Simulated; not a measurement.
# NdS, PBE: a self-consistent calculation at fixed positions

Program: an electronic-structure code (development build), plane waves with its own PAW datasets. The cell is a known structure type with other elements put in, at an estimated volume. It was generated, and needn't be a real material.

## Input

Lengths are in Å, energies in eV and positions fractional. Keys for the starting density, mixing and convergence are left out.

```yaml
crystal:
  lattice:
    - [0.0, 2.881272, 2.881272]
    - [2.881272, 0.0, 2.881272]
    - [2.881272, 2.881272, 0.0]
  atoms:
    - { symbol: Nd, position: [0.5, 0.5, 0.5] }
    - { symbol: S, position: [0.0, 0.0, 0.0] }
kpoints:
  mp_grid: { grid: [5, 5, 5], shift: [0.0, 0.0, 0.0] }
magnetization:
  spin_polarized: false
scf:
  occupations: { method: fermi_dirac }
  lower_state_search: "off"
hamiltonian:
  pseudopotentials: { kind: paw }
  xc: pbe
basis:
  ecutwfc: 420
```

## Result

- Free energy: -8235.8103 eV per cell, -4117.9051 eV per atom (its zero depends on the PAW datasets)
- Energy extrapolated to zero smearing: -8235.5203 eV per cell
- Valence electrons: 20
- k-points at the start of the run: 10
- Spin: not polarised

Electrons near each atom are the smooth valence density's integral over a sphere (radii in Å: Nd 1.40, S 1.32). The spheres may overlap, only waves up to 11 Å⁻¹ are summed, and the values aren't ionic charges.

| Atom | Electrons |
|---|---|
| Nd 1 | 11.56 |
| S 2 | 5.43 |

Long-wave Fourier components of the smooth valence density, as its integral over the cell times exp(-iG·r), in electrons:

| h k l | d, Å | Re | Im |
|---|---|---|---|
| 0 0 1 | 3.327 | -4.28 | 0.00 |
| 0 1 0 | 3.327 | -4.28 | 0.00 |
| 1 0 0 | 3.327 | -4.28 | 0.00 |
| 1 1 1 | 3.327 | -4.28 | 0.00 |
| 0 1 1 | 2.881 | 8.69 | 0.00 |
| 1 0 1 | 2.881 | 8.69 | 0.00 |
| 1 1 0 | 2.881 | 8.69 | 0.00 |
| 0 1 -1 | 2.037 | 4.20 | 0.00 |
| 1 0 -1 | 2.037 | 4.20 | 0.00 |
| 1 1 2 | 2.037 | 4.20 | 0.00 |
| 1 2 1 | 2.037 | 4.20 | 0.00 |
| 1 -1 0 | 2.037 | 4.20 | 0.00 |
| 2 1 1 | 2.037 | 4.20 | 0.00 |
| 0 1 2 | 1.738 | -1.81 | 0.00 |

This state isn't known to be the ground state.
